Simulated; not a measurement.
# Al8As7, PBE: a self-consistent calculation at fixed positions

Program: an electronic-structure code (development build), plane waves with its own PAW datasets. The cell is a crystal's, with a point defect. It was generated, and needn't be a real material.

## Input

Lengths are in Å, energies in eV and positions fractional. Keys for the starting density, mixing and convergence are left out.

```yaml
crystal:
  lattice:
    - [0.0, 5.72686667, 5.72686667]
    - [5.72686667, 0.0, 5.72686667]
    - [5.72686667, 5.72686667, 0.0]
  atoms:
    - { symbol: Al, position: [0.0, 0.0, 0.0] }
    - { symbol: Al, position: [0.0, 0.0, 0.5] }
    - { symbol: Al, position: [0.0, 0.5, 0.0] }
    - { symbol: Al, position: [0.007393566, 0.497535478, 0.497535478], spin: 0.25 }
    - { symbol: Al, position: [0.5, 0.0, 0.0] }
    - { symbol: Al, position: [0.497535478, 0.007393566, 0.497535478], spin: 0.25 }
    - { symbol: Al, position: [0.497535478, 0.497535478, 0.007393566], spin: 0.25 }
    - { symbol: Al, position: [0.497535478, 0.497535478, 0.497535478], spin: 0.25 }
    - { symbol: As, position: [0.125, 0.125, 0.125] }
    - { symbol: As, position: [0.125, 0.125, 0.625] }
    - { symbol: As, position: [0.125, 0.625, 0.125] }
    - { symbol: As, position: [0.125, 0.625, 0.625] }
    - { symbol: As, position: [0.625, 0.125, 0.125] }
    - { symbol: As, position: [0.625, 0.125, 0.625] }
    - { symbol: As, position: [0.625, 0.625, 0.125] }
kpoints:
  mp_grid: { grid: [3, 3, 3], shift: [0.0, 0.0, 0.0] }
magnetization:
  spin_polarized: true
scf:
  occupations: { method: gaussian, width: 0.0374 }
hamiltonian:
  pseudopotentials: { kind: paw }
  xc: pbe
basis:
  ecutwfc: 420
total_charge: 2
```

## Result

- Free energy: -38308.1869 eV per cell, -2553.8791 eV per atom (its zero depends on the PAW datasets)
- Energy extrapolated to zero smearing: -38308.1847 eV per cell
- Valence electrons: 127
- k-points at the start of the run: 4
- Spin: collinear, with every site's spin moment under 0.01 μB

Electrons near each atom are the smooth valence density's integral over a sphere (radii in Å: Al 1.40, As 1.40). The spheres may overlap, only waves up to 11 Å⁻¹ are summed, and the values aren't ionic charges.

| Atom | Electrons |
|---|---|
| Al 1 | 2.08 |
| Al 2 | 2.08 |
| Al 3 | 2.08 |
| Al 4 | 1.90 |
| Al 5 | 2.08 |
| Al 6 | 1.90 |
| Al 7 | 1.90 |
| Al 8 | 1.90 |
| As 9 | 14.22 |
| As 10 | 14.21 |
| As 11 | 14.21 |
| As 12 | 14.21 |
| As 13 | 14.21 |
| As 14 | 14.21 |
| As 15 | 14.21 |

Long-wave Fourier components of the smooth valence density, as its integral over the cell times exp(-iG·r), in electrons:

| h k l | d, Å | Re | Im |
|---|---|---|---|
| 0 1 0 | 6.613 | 9.86 | -10.0 |
| 1 0 0 | 6.613 | 9.86 | -10.0 |
| 1 1 1 | 6.613 | -9.86 | -10.0 |
| 0 0 1 | 6.613 | 9.86 | -10.0 |
| 0 1 1 | 5.727 | 0.00 | 13.6 |
| 1 0 1 | 5.727 | 0.00 | 13.6 |
| 1 1 0 | 5.727 | 0.00 | 13.6 |
| 1 1 2 | 4.050 | 12.0 | 0.00 |
| 1 2 1 | 4.050 | 12.0 | 0.00 |
| 1 -1 0 | 4.050 | -12.0 | 0.00 |
| 2 1 1 | 4.050 | 12.0 | 0.00 |
| 0 1 -1 | 4.050 | -12.0 | 0.00 |
| 1 0 -1 | 4.050 | -12.0 | 0.00 |
| 2 2 1 | 3.453 | -7.74 | 7.84 |

This state isn't known to be the ground state.
